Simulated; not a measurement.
# H4Cl4, r2SCAN: a self-consistent calculation at fixed positions

Program: an electronic-structure code (development build), plane waves with its own PAW datasets. The cell is a crystal's, with a point defect. It was generated, and needn't be a real material.

## Input

Lengths are in Å, energies in eV and positions fractional. Keys for the starting density, mixing and convergence are left out.

```yaml
crystal:
  lattice:
    - [-2.691863, 2.6892, 5.382108]
    - [2.68686, -2.688876, 5.379444]
    - [2.689495, 2.689172, -0.00117]
  atoms:
    - { symbol: H, position: [0.965815, 0.997708, 0.056041] }
    - { symbol: H, position: [0.039754, 0.460119, 0.493272] }
    - { symbol: H, position: [0.460778, 0.01448, 0.469782] }
    - { symbol: Cl, position: [0.480185, 0.528357, 0.067491] }
    - { symbol: H, position: [0.243067, 0.182314, 0.959792] }
    - { symbol: Cl, position: [0.237199, 0.681593, 0.39987] }
    - { symbol: Cl, position: [0.780932, 0.258088, 0.484118] }
    - { symbol: Cl, position: [0.73896, 0.781687, 0.884661] }
kpoints:
  mp_grid: { grid: [3, 3, 5], shift: [0.5, 0.0, 0.5] }
magnetization:
  spin_polarized: true
scf:
  occupations: { method: fermi_dirac }
hamiltonian:
  pseudopotentials: { kind: paw }
  xc: r2scan
total_charge: 1
basis:
  ecutwfc: 500
```

## Result

- Free energy: -4388.0829 eV per cell, -548.5104 eV per atom (its zero depends on the PAW datasets)
- Energy extrapolated to zero smearing: -4388.0282 eV per cell
- Valence electrons: 31
- k-points at the start of the run: 23
- Spin: collinear
- Total spin moment of the cell: about 1.0 μB

Electrons near each atom are the smooth valence density's integral over a sphere (radii in Å: H 0.66, Cl 1.28). The spheres may overlap, only waves up to 11 Å⁻¹ are summed, and the values aren't ionic charges. The spin moments are the program's own, from other spheres that don't overlap.

| Atom | Electrons | Spin moment, μB |
|---|---|---|
| H 1 | 0.31 | -0.29 |
| H 2 | 0.31 | -0.31 |
| H 3 | 0.36 | -0.50 |
| Cl 4 | 6.07 | 0.19 |
| H 5 | 0.42 | 0.67 |
| Cl 6 | 6.07 | 0.07 |
| Cl 7 | 5.87 | 0.43 |
| Cl 8 | 5.86 | 0.45 |

Long-wave Fourier components of the smooth valence density, as its integral over the cell times exp(-iG·r), in electrons:

| h k l | d, Å | Re | Im |
|---|---|---|---|
| 1 0 0 | 6.213 | -3.80 | 4.20 |
| 0 1 0 | 6.209 | -6.03 | 5.17 |
| 1 1 0 | 5.381 | 8.51 | 1.44 |
| 0 0 1 | 3.803 | -0.60 | -2.05 |
| 1 -1 0 | 3.803 | 0.05 | 4.63 |
| 2 1 0 | 3.245 | -0.10 | -2.74 |
| 1 0 -1 | 3.244 | 0.26 | 0.47 |
| 0 1 -1 | 3.244 | -0.20 | 1.32 |
| 1 2 0 | 3.244 | -8.91 | -3.65 |
| 1 0 1 | 3.243 | -8.25 | 2.38 |
| 0 1 1 | 3.243 | -1.07 | 6.76 |
| 2 0 0 | 3.107 | -6.24 | 1.47 |
| 1 1 -1 | 3.107 | -5.13 | 5.78 |
| 1 1 1 | 3.105 | -3.88 | -6.45 |

This state isn't known to be the ground state.
